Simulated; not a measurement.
# Fe2O4Li2, r2SCAN: a self-consistent calculation at fixed positions

Program: an electronic-structure code (development build), plane waves with its own PAW datasets. The cell is a known structure type with other elements put in, at an estimated volume. It was generated, and needn't be a real material.

## Input

Lengths are in Å, energies in eV and positions fractional. Keys for the starting density, mixing and convergence are left out.

```yaml
crystal:
  lattice:
    - [5.52458562, 0.0, 0.0]
    - [-1.38114641, 2.39222193, 0.0]
    - [-1.38114641, 0.79740698, 4.79428554]
  atoms:
    - { symbol: Fe, position: [0.25, 0.5, 0.5] }
    - { symbol: Fe, position: [0.75, 0.5, 0.5] }
    - { symbol: O, position: [0.1209, 0.7582, 0.7254] }
    - { symbol: O, position: [0.6209, 0.7582, 0.7254] }
    - { symbol: O, position: [0.3791, 0.2418, 0.2746] }
    - { symbol: O, position: [0.8791, 0.2418, 0.2746] }
    - { symbol: Li, position: [0.0, 0.0, 0.0] }
    - { symbol: Li, position: [0.5, 0.0, 0.0] }
kpoints:
  mp_grid: { grid: [4, 7, 4], shift: [0.0, 0.5, 0.0] }
magnetization:
  spin_polarized: true
scf:
  occupations: { method: gaussian, width: 0.019 }
hamiltonian:
  pseudopotentials: { kind: paw }
  xc: r2scan
basis:
  ecutwfc: 500
```

## Result

- Free energy: -11660.0153 eV per cell, -1457.5019 eV per atom (its zero depends on the PAW datasets)
- Energy extrapolated to zero smearing: -11660.0153 eV per cell
- Valence electrons: 62
- k-points at the start of the run: 58
- Spin: collinear
- Total spin moment of the cell: about 2.0 μB

Electrons near each atom are the smooth valence density's integral over a sphere (radii in Å: Fe 1.40, O 0.95, Li 1.40). The spheres may overlap, only waves up to 11 Å⁻¹ are summed, and the values aren't ionic charges. The spin moments are the program's own, from other spheres that don't overlap.

| Atom | Electrons | Spin moment, μB |
|---|---|---|
| Fe 1 | 16.97 | 0.89 |
| Fe 2 | 16.97 | 0.89 |
| O 3 | 5.81 | 0.01 |
| O 4 | 5.81 | 0.01 |
| O 5 | 5.81 | 0.01 |
| O 6 | 5.81 | 0.01 |
| Li 7 | 3.58 | 0.00 |
| Li 8 | 3.58 | 0.00 |

Long-wave Fourier components of the smooth valence density, as its integral over the cell times exp(-iG·r), in electrons:

| h k l | d, Å | Re | Im |
|---|---|---|---|
| 0 0 1 | 4.794 | -26.0 | 0.00 |
| 0 0 2 | 2.397 | 8.65 | 0.00 |
| 2 -1 -1 | 2.360 | -15.3 | 0.00 |
| 0 1 0 | 2.360 | -15.3 | 0.00 |
| 2 0 0 | 2.360 | -15.3 | 0.00 |
| 2 -1 0 | 2.270 | 7.85 | 0.00 |
| 0 1 1 | 2.270 | 7.85 | 0.00 |
| 2 0 -1 | 2.270 | 7.85 | 0.00 |
| 2 -1 -2 | 1.992 | 31.6 | 0.00 |
| 0 1 -1 | 1.992 | 31.6 | 0.00 |
| 2 0 1 | 1.992 | 31.6 | 0.00 |
| 0 1 2 | 1.839 | -10.0 | 0.00 |
| 2 -1 1 | 1.839 | -10.0 | 0.00 |
| 2 0 -2 | 1.839 | -10.0 | 0.00 |

This state isn't known to be the ground state.
